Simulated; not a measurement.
# Co2Sb2, LDA with spin-orbit coupling: a self-consistent calculation at fixed positions

Program: an electronic-structure code (development build), plane waves with its own PAW datasets. The cell is strained, with displaced atoms. It was generated, and needn't be a real material.

## Input

Lengths are in Å, energies in eV and positions fractional. Keys for the starting density, mixing and convergence are left out.

```yaml
crystal:
  lattice:
    - [1.913557, 3.275262, 0.029435]
    - [-1.905056, 3.270354, 0.020126]
    - [0.012493, 0.038399, 5.040599]
  atoms:
    - { symbol: Co, position: [0.982459, 0.93471, 0.977735] }
    - { symbol: Co, position: [0.99266, 0.978729, 0.49634] }
    - { symbol: Sb, position: [0.419687, 0.251032, 0.262655] }
    - { symbol: Sb, position: [0.664663, 0.669173, 0.734745] }
kpoints:
  mp_grid: { grid: [5, 6, 4], shift: [0.0, 0.5, 0.0] }
magnetization:
  noncollinear: true
  spin_orbit: true
scf:
  occupations: { method: fermi_dirac }
hamiltonian:
  pseudopotentials: { kind: paw_fr }
  xc: lda
basis:
  ecutwfc: 420
```

## Result

- Free energy: -22802.3479 eV per cell, -5700.5870 eV per atom (its zero depends on the PAW datasets)
- Energy extrapolated to zero smearing: -22802.3050 eV per cell
- Valence electrons: 64
- k-points at the start of the run: 60
- Spin: spinor wavefunctions, with every site's spin moment under 0.01 μB

Electrons near each atom are the smooth valence density's integral over a sphere (radii in Å: Co 1.39, Sb 1.40). The spheres may overlap, only waves up to 11 Å⁻¹ are summed, and the values aren't ionic charges.

| Atom | Electrons |
|---|---|
| Co 1 | 17.25 |
| Co 2 | 17.44 |
| Sb 3 | 13.49 |
| Sb 4 | 13.51 |

Long-wave Fourier components of the smooth valence density, as the integral over the cell of the density times exp(-iG·r), in electrons:

| h k l | d, Å | Re | Im |
|---|---|---|---|
| 0 0 1 | 5.040 | -2.26 | 1.76 |
| 1 0 0 | 3.302 | 13.2 | 5.73 |
| 0 1 0 | 3.295 | 20.6 | 5.85 |
| 1 1 0 | 3.272 | 15.1 | 9.13 |
| 1 0 1 | 2.777 | -10.5 | 4.83 |
| 1 1 1 | 2.764 | 12.7 | 4.92 |
| 0 1 1 | 2.762 | -16.7 | 0.50 |
| 0 1 -1 | 2.753 | 15.4 | 5.82 |
| 1 0 -1 | 2.747 | 11.9 | -3.98 |
| 1 1 -1 | 2.726 | -14.2 | 2.92 |
| 0 0 2 | 2.520 | 7.50 | 3.47 |
| 1 0 2 | 2.015 | 27.9 | 2.20 |
| 1 1 2 | 2.011 | 19.9 | 9.07 |
| 0 1 2 | 2.005 | 21.6 | 9.13 |

This state isn't known to be the ground state.
